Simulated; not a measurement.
# PPr, PBE: a self-consistent calculation at fixed positions

Program: an electronic-structure code (development build), plane waves with its own PAW datasets. The cell is a crystal's, with a point defect. It was generated, and needn't be a real material.

## Input

Lengths are in Å, energies in eV and positions fractional. Keys for the starting density, mixing and convergence are left out.

```yaml
crystal:
  lattice:
    - [-0.016961, 2.971082, 2.858434]
    - [3.051158, -0.072204, 2.913676]
    - [3.001825, 2.976992, -0.022871]
  atoms:
    - { symbol: P, position: [0.426513, 0.515537, 0.455206] }
    - { symbol: Pr, position: [0.992098, 0.899354, 0.021098] }
kpoints:
  mp_grid: { grid: [5, 5, 5], shift: [0.5, 0.5, 0.0] }
magnetization:
  spin_polarized: false
scf:
  occupations: { method: fermi_dirac }
  lower_state_search: "off"
hamiltonian:
  pseudopotentials: { kind: paw }
  xc: pbe
basis:
  ecutwfc: 420
```

## Result

- Free energy: -7692.3546 eV per cell, -3846.1773 eV per atom (its zero depends on the PAW datasets)
- Energy extrapolated to zero smearing: -7692.1213 eV per cell
- Valence electrons: 18
- k-points at the start of the run: 63
- Spin: not polarised

Electrons near each atom are the smooth valence density's integral over a sphere (radii in Å: P 1.39, Pr 1.40). The spheres may overlap, only waves up to 11 Å⁻¹ are summed, and the values aren't ionic charges.

| Atom | Electrons |
|---|---|
| P 1 | 4.58 |
| Pr 2 | 10.42 |

Long-wave Fourier components of the smooth valence density, as its integral over the cell times exp(-iG·r), in electrons:

| h k l | d, Å | Re | Im |
|---|---|---|---|
| 0 1 0 | 3.508 | 2.99 | 4.31 |
| 0 0 1 | 3.433 | 4.28 | -1.58 |
| 1 0 0 | 3.420 | 4.47 | -0.76 |
| 1 1 1 | 3.397 | 3.72 | 2.00 |
| 0 1 1 | 3.034 | 6.85 | 3.05 |
| 1 0 1 | 3.009 | 6.88 | 0.82 |
| 1 1 0 | 2.897 | 5.68 | 3.90 |
| 1 -1 0 | 2.160 | 2.94 | -1.37 |
| 0 1 -1 | 2.115 | 2.44 | 1.79 |
| 1 1 2 | 2.114 | 2.84 | 1.50 |
| 1 2 1 | 2.106 | 1.45 | 2.83 |
| 1 0 -1 | 2.084 | 3.09 | 0.56 |
| 2 1 1 | 2.060 | 2.32 | 1.78 |
| 0 2 1 | 1.841 | 0.69 | 1.72 |

This state isn't known to be the ground state.
